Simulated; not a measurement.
# F4Cu4O4H4, r2SCAN: a self-consistent calculation at fixed positions

Program: an electronic-structure code (development build), plane waves with its own PAW datasets. The cell matches entry 8103809 of the Crystallography Open Database, at 1.000 times its volume per atom.

## Input

Lengths are in Å, energies in eV and positions fractional. Keys for the starting density, mixing and convergence are left out.

```yaml
crystal:
  lattice:
    - [5.30015173, 0.0, 0.0]
    - [0.0, 6.37497971, 0.0]
    - [-1.97409405, 0.0, 4.67334205]
  atoms:
    - { symbol: F, position: [0.3721, 0.38357, 0.7381] }
    - { symbol: F, position: [0.1279, 0.88357, 0.2619] }
    - { symbol: F, position: [0.6279, 0.61643, 0.2619] }
    - { symbol: F, position: [0.8721, 0.11643, 0.7381] }
    - { symbol: Cu, position: [0.25725, 0.1225, 0.99112] }
    - { symbol: Cu, position: [0.24275, 0.6225, 0.00888] }
    - { symbol: Cu, position: [0.74275, 0.8775, 0.00888] }
    - { symbol: Cu, position: [0.75725, 0.3775, 0.99112] }
    - { symbol: O, position: [0.1611, 0.36452, 0.1783] }
    - { symbol: O, position: [0.3389, 0.86452, 0.8217] }
    - { symbol: O, position: [0.8389, 0.63548, 0.8217] }
    - { symbol: O, position: [0.6611, 0.13548, 0.1783] }
    - { symbol: H, position: [0.198, 0.369, 0.337] }
    - { symbol: H, position: [0.302, 0.869, 0.663] }
    - { symbol: H, position: [0.802, 0.631, 0.663] }
    - { symbol: H, position: [0.698, 0.131, 0.337] }
kpoints:
  mp_grid: { grid: [4, 3, 4], shift: [0.0, 0.0, 0.0] }
magnetization:
  spin_polarized: false
scf:
  occupations: { method: fermi_dirac }
  lower_state_search: "off"
hamiltonian:
  pseudopotentials: { kind: paw }
  xc: r2scan
basis:
  ecutwfc: 500
```

## Result

- Free energy: -32090.8506 eV per cell, -2005.6782 eV per atom (its zero depends on the PAW datasets)
- Energy extrapolated to zero smearing: -32090.6841 eV per cell
- Valence electrons: 132
- k-points at the start of the run: 20
- Spin: not polarised

Electrons near each atom are the smooth valence density's integral over a sphere (radii in Å: F 0.96, Cu 1.40, O 0.95, H 0.66). The spheres may overlap, only waves up to 11 Å⁻¹ are summed, and the values aren't ionic charges.

| Atom | Electrons |
|---|---|
| F 1 | 6.71 |
| F 2 | 6.71 |
| F 3 | 6.71 |
| F 4 | 6.71 |
| Cu 5 | 18.86 |
| Cu 6 | 18.86 |
| Cu 7 | 18.86 |
| Cu 8 | 18.86 |
| O 9 | 6.11 |
| O 10 | 6.11 |
| O 11 | 6.11 |
| O 12 | 6.11 |
| H 13 | 1.82 |
| H 14 | 1.82 |
| H 15 | 1.82 |
| H 16 | 1.82 |

Long-wave Fourier components of the smooth valence density, as its integral over the cell times exp(-iG·r), in electrons:

| h k l | d, Å | Re | Im |
|---|---|---|---|
| 0 0 1 | 4.673 | 72.5 | 0.00 |
| 1 1 0 | 3.876 | 2.93 | 0.00 |
| 1 -1 0 | 3.876 | 2.93 | 0.00 |
| 0 1 1 | 3.769 | 3.37 | 0.00 |
| 0 1 -1 | 3.769 | -3.37 | 0.00 |
| 1 1 -1 | 3.575 | -6.70 | 0.00 |
| 1 -1 -1 | 3.575 | -6.70 | 0.00 |
| 0 2 0 | 3.188 | 1.68 | 0.00 |
| 1 2 0 | 2.669 | -24.2 | 0.00 |
| 1 -2 0 | 2.669 | 24.2 | 0.00 |
| 0 2 1 | 2.633 | 0.68 | 0.00 |
| 0 2 -1 | 2.633 | 0.68 | 0.00 |
| 2 0 -1 | 2.623 | -21.5 | 0.00 |
| 1 1 1 | 2.613 | -4.38 | 0.00 |

This state isn't known to be the ground state.
